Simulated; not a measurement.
# Sr, PBE: a self-consistent calculation at fixed positions

Program: an electronic-structure code (development build), plane waves with its own PAW datasets. The cell is a known structure type with other elements put in, then strained and with its atoms displaced. It was generated, and needn't be a real material.

## Input

Lengths are in Å, energies in eV and positions fractional. Keys for the starting density, mixing and convergence are left out.

```yaml
crystal:
  lattice:
    - [-2.197672, 2.129627, 2.139429]
    - [2.217516, -2.177277, 2.206923]
    - [2.150716, 2.13032, -2.187079]
  atoms:
    - { symbol: Sr, position: [0.917703, 0.979145, 0.960303] }
kpoints:
  mp_grid: { grid: [6, 6, 6], shift: [0.0, 0.5, 0.0] }
magnetization:
  spin_polarized: false
scf:
  occupations: { method: fermi_dirac, width: 0.0402 }
  lower_state_search: "off"
hamiltonian:
  pseudopotentials: { kind: paw }
  xc: pbe
basis:
  ecutwfc: 420
```

## Result

- Free energy: -3544.0295 eV per cell, -3544.0295 eV per atom (its zero depends on the PAW datasets)
- Energy extrapolated to zero smearing: -3544.0269 eV per cell
- Valence electrons: 10
- k-points at the start of the run: 108
- Spin: not polarised

Electrons near each atom are the smooth valence density's integral over a sphere (radii in Å: Sr 1.40). The spheres may overlap, only waves up to 11 Å⁻¹ are summed, and the values aren't ionic charges.

| Atom | Electrons |
|---|---|
| Sr 1 | 8.07 |

Long-wave Fourier components of the smooth valence density, as its integral over the cell times exp(-iG·r), in electrons:

| h k l | d, Å | Re | Im |
|---|---|---|---|
| 0 1 0 | 3.094 | 4.69 | 0.62 |
| 1 -1 0 | 3.082 | 4.37 | 1.78 |
| 0 1 -1 | 3.075 | 4.67 | -0.56 |
| 1 0 -1 | 3.067 | 4.52 | 1.24 |
| 0 0 1 | 3.017 | 4.46 | 1.14 |
| 1 0 0 | 3.009 | 3.99 | 2.27 |
| 1 -1 -1 | 2.184 | 2.88 | 0.40 |
| 1 1 -1 | 2.173 | 2.65 | 1.12 |
| 1 -1 1 | 2.129 | 2.21 | 1.63 |
| 1 -2 0 | 1.799 | 1.66 | 0.43 |
| 0 2 -1 | 1.795 | 1.70 | 0.02 |
| 1 -2 1 | 1.780 | 1.45 | 0.80 |
| 2 -1 -1 | 1.775 | 1.30 | 1.00 |
| 1 1 -2 | 1.771 | 1.61 | 0.24 |

This state isn't known to be the ground state.
